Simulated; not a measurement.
# Ag2In2Yb2, HSE06: a self-consistent calculation at fixed positions

Program: an electronic-structure code (development build), plane waves with its own PAW datasets. The cell is a known structure type with other elements put in, then strained and with its atoms displaced. It was generated, and needn't be a real material.

## Input

Lengths are in Å, energies in eV and positions fractional. Keys for the starting density, mixing and convergence are left out.

```yaml
crystal:
  lattice:
    - [2.265615, 3.872034, -0.088885]
    - [-2.359359, 3.926157, -0.112935]
    - [0.04563, -0.221069, 9.261144]
  atoms:
    - { symbol: Ag, position: [0.000829, 0.992928, 0.995282], spin: 0.0 }
    - { symbol: Ag, position: [0.012621, 0.991685, 0.496697], spin: 0.0 }
    - { symbol: In, position: [0.33983, 0.325859, 0.738041], spin: 0.0 }
    - { symbol: In, position: [0.651097, 0.710431, 0.240313], spin: 0.0 }
    - { symbol: Yb, position: [0.342407, 0.351209, 0.241182], spin: 1.0 }
    - { symbol: Yb, position: [0.656592, 0.661132, 0.753093], spin: 1.0 }
kpoints:
  mp_grid: { grid: [3, 3, 1], shift: [0, 0, 0] }
magnetization:
  spin_polarized: true
scf:
  occupations: { method: fermi_dirac }
hamiltonian:
  pseudopotentials: { kind: paw }
  xc: hse06
basis:
  ecutwfc: 420
```

## Result

The hybrid ran on the mesh above. Its free energy and density were then corrected to a 5×5×2 mesh, by adding the change that a PBE run showed between the two meshes.

- Free energy: -53974.6124 eV per cell, -8995.7687 eV per atom (its zero depends on the PAW datasets)
- Valence electrons: 112
- k-points at the start of the run: 5
- Spin: collinear, with every site's spin moment under 0.01 μB

Electrons near each atom are the smooth valence density's integral over a sphere (radii in Å: Ag 1.40, In 1.40, Yb 1.40). The spheres may overlap, only waves up to 11 Å⁻¹ are summed, and the values aren't ionic charges.

| Atom | Electrons |
|---|---|
| Ag 1 | 17.92 |
| Ag 2 | 17.90 |
| In 3 | 11.66 |
| In 4 | 11.66 |
| Yb 5 | 22.29 |
| Yb 6 | 22.29 |

Long-wave Fourier components of the smooth valence density, as its integral over the cell times exp(-iG·r), in electrons:

| h k l | d, Å | Re | Im |
|---|---|---|---|
| 0 0 1 | 9.252 | 1.53 | 0.18 |
| 0 0 2 | 4.626 | -28.1 | -2.56 |
| 0 1 0 | 4.018 | 2.13 | 3.03 |
| 1 0 0 | 3.936 | -1.32 | -1.62 |
| 1 1 0 | 3.895 | 4.88 | 1.59 |
| 0 1 -1 | 3.731 | 13.2 | 1.09 |
| 1 1 -1 | 3.655 | -19.8 | 0.45 |
| 1 0 -1 | 3.644 | 15.1 | 1.05 |
| 0 1 1 | 3.641 | -14.4 | -0.12 |
| 1 0 1 | 3.600 | -16.5 | 1.91 |
| 1 1 1 | 3.528 | 18.6 | 0.75 |
| 0 1 -2 | 3.085 | 52.1 | -3.01 |
| 0 0 3 | 3.084 | -3.48 | 0.20 |
| 1 1 -2 | 3.055 | 44.3 | -3.76 |

This state isn't known to be the ground state.
